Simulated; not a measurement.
# La2S2O6Na2Sm2, a composed functional +U: a self-consistent calculation at fixed positions

Program: an electronic-structure code (development build), plane waves with its own PAW datasets. The cell is a stack of two films. It was generated, and needn't be a real material.

## Input

Lengths are in Å, energies in eV and positions fractional. Keys for the starting density, mixing and convergence are left out.

```yaml
crystal:
  lattice:
    - [3.92967, 0.039477, 0.102018]
    - [0.039477, 3.991265, -0.019644]
    - [0.391808, -0.075444, 15.539461]
  atoms:
    - { symbol: La, position: [0.667714, 0.637456, 0.440992] }
    - { symbol: La, position: [0.172373, 0.151301, 0.277135] }
    - { symbol: S, position: [0.666164, 0.633173, 0.17338] }
    - { symbol: S, position: [0.17144, 0.164895, 0.538437] }
    - { symbol: O, position: [0.146741, 0.670227, 0.353895] }
    - { symbol: O, position: [0.680121, 0.154676, 0.358328] }
    - { symbol: Na, position: [0.152254, 0.633291, 0.060757] }
    - { symbol: Na, position: [0.68301, 0.15099, 0.052254] }
    - { symbol: O, position: [0.721025, 0.902959, 0.894822] }
    - { symbol: O, position: [0.718279, 0.87592, 0.715556] }
    - { symbol: O, position: [0.199073, 0.403001, 0.932903] }
    - { symbol: O, position: [0.20421, 0.436771, 0.754954] }
    - { symbol: Sm, position: [0.193003, 0.918851, 0.823277] }
    - { symbol: Sm, position: [0.704304, 0.36853, 0.637855] }
kpoints:
  mp_grid: { grid: [5, 5, 2], shift: [0.5, 0.5, 0.0] }
magnetization:
  spin_polarized: false
scf:
  occupations: { method: fermi_dirac }
hamiltonian:
  pseudopotentials: { kind: paw }
  xc: { exchange: { b88: 0.53, pbe: 0.47 }, correlation: pbe }
  hubbard:
    projectors: all-electron-ortho-atomic
    sites: [{ species: Sm, l: f, u_eff: 2.16 }]
basis:
  ecutwfc: 420
```

## Result

- Free energy: -37239.1001 eV per cell, -2659.9357 eV per atom (its zero depends on the PAW datasets)
- Energy extrapolated to zero smearing: -37238.9362 eV per cell
- Valence electrons: 120
- k-points at the start of the run: 26
- Spin: not polarised

Electrons near each atom are the smooth valence density's integral over a sphere (radii in Å: La 1.40, S 1.32, O 0.95, Na 1.40, Sm 1.40). The spheres may overlap, only waves up to 11 Å⁻¹ are summed, and the values aren't ionic charges.

| Atom | Electrons |
|---|---|
| La 1 | 8.34 |
| La 2 | 8.35 |
| S 3 | 5.38 |
| S 4 | 5.49 |
| O 5 | 5.74 |
| O 6 | 5.74 |
| Na 7 | 8.52 |
| Na 8 | 8.32 |
| O 9 | 5.50 |
| O 10 | 5.57 |
| O 11 | 5.40 |
| O 12 | 5.58 |
| Sm 13 | 13.71 |
| Sm 14 | 13.79 |

Eigenvalues of the Hubbard occupation matrices (for one spin):

- Sm 13 4f: 0.03 0.04 0.07 0.10 0.40 0.95 0.97
- Sm 14 4f: 0.02 0.02 0.02 0.04 0.68 0.95 0.97

Long-wave Fourier components of the smooth valence density, as its integral over the cell times exp(-iG·r), in electrons:

| h k l | d, Å | Re | Im |
|---|---|---|---|
| 0 0 1 | 15.523 | 0.58 | 10.2 |
| 0 0 2 | 7.762 | -6.98 | 8.07 |
| 0 0 3 | 5.175 | 10.7 | -10.2 |
| 0 1 0 | 3.990 | -0.45 | -2.13 |
| 1 0 0 | 3.925 | 3.71 | 1.84 |
| 0 0 4 | 3.881 | -10.9 | -12.2 |
| 0 1 -1 | 3.875 | 6.28 | 3.36 |
| 0 1 1 | 3.855 | 6.08 | 10.2 |
| 1 0 1 | 3.853 | 5.47 | -10.5 |
| 1 0 -1 | 3.760 | 3.77 | -11.8 |
| 1 0 2 | 3.578 | 14.2 | 12.8 |
| 0 1 -2 | 3.564 | 3.55 | -16.3 |
| 0 1 2 | 3.534 | -17.7 | 11.2 |
| 1 0 -2 | 3.433 | -19.2 | 0.85 |

This state isn't known to be the ground state.
